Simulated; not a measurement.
# Pd3AuGe2Ca4, a composed functional: a self-consistent calculation at fixed positions

Program: an electronic-structure code (development build), plane waves with its own PAW datasets. The cell is a crystal's, with a point defect. It was generated, and needn't be a real material.

## Input

Lengths are in Å, energies in eV and positions fractional. Keys for the starting density, mixing and convergence are left out.

```yaml
crystal:
  lattice:
    - [-5.079631, 0.004821, 2.817669]
    - [0.003574, 0.028999, 5.641774]
    - [0.016596, 7.749614, 2.86083]
  atoms:
    - { symbol: Pd, position: [0.831662, 0.540207, 0.256632] }
    - { symbol: Pd, position: [0.177668, 0.629718, 0.736302] }
    - { symbol: Pd, position: [0.663866, 0.639011, 0.759643] }
    - { symbol: Au, position: [0.326494, 0.075229, 0.234227] }
    - { symbol: Ge, position: [0.00765, 0.330873, 0.009382] }
    - { symbol: Ge, position: [0.514178, 0.598009, 0.497354] }
    - { symbol: Ca, position: [0.840115, 0.988703, 0.411836] }
    - { symbol: Ca, position: [0.163877, 0.229255, 0.59378] }
    - { symbol: Ca, position: [0.675989, 0.087122, 0.896802] }
    - { symbol: Ca, position: [0.314231, 0.66346, 0.088696] }
kpoints:
  mp_grid: { grid: [4, 4, 3], shift: [0.5, 0.0, 0.5] }
magnetization:
  spin_polarized: false
scf:
  occupations: { method: fermi_dirac, width: 0.0511 }
  lower_state_search: "off"
hamiltonian:
  pseudopotentials: { kind: paw }
  xc: { exchange: slater, correlation: pbe }
basis:
  ecutwfc: 420
```

## Result

- Free energy: -48523.2946 eV per cell, -4852.3295 eV per atom (its zero depends on the PAW datasets)
- Energy extrapolated to zero smearing: -48523.2713 eV per cell
- Valence electrons: 141
- k-points at the start of the run: 24
- Spin: not polarised

Electrons near each atom are the smooth valence density's integral over a sphere (radii in Å: Pd 1.40, Au 1.40, Ge 1.40, Ca 1.40). The spheres may overlap, only waves up to 11 Å⁻¹ are summed, and the values aren't ionic charges.

| Atom | Electrons |
|---|---|
| Pd 1 | 17.34 |
| Pd 2 | 17.30 |
| Pd 3 | 17.29 |
| Au 4 | 17.97 |
| Ge 5 | 13.08 |
| Ge 6 | 13.00 |
| Ca 7 | 8.44 |
| Ca 8 | 8.43 |
| Ca 9 | 8.44 |
| Ca 10 | 8.44 |

Long-wave Fourier components of the smooth valence density, as its integral over the cell times exp(-iG·r), in electrons:

| h k l | d, Å | Re | Im |
|---|---|---|---|
| 0 0 1 | 7.735 | 0.27 | -0.80 |
| 1 0 0 | 5.081 | 0.69 | -1.15 |
| 0 1 1 | 4.716 | -15.1 | -26.1 |
| 1 1 1 | 4.707 | -26.2 | 15.1 |
| 1 1 0 | 4.688 | -14.1 | -27.0 |
| 0 1 0 | 4.687 | -25.0 | 11.2 |
| 1 0 -1 | 4.254 | 10.2 | 0.22 |
| 1 0 1 | 4.239 | 8.77 | -4.31 |
| 0 0 2 | 3.867 | -22.4 | -3.01 |
| 0 1 2 | 3.585 | 7.27 | -9.98 |
| 1 1 2 | 3.576 | 12.4 | 7.75 |
| 1 1 -1 | 3.551 | 8.21 | -13.0 |
| 0 1 -1 | 3.546 | 15.1 | 4.47 |
| 1 0 -2 | 3.083 | 25.9 | 2.20 |

This state isn't known to be the ground state.
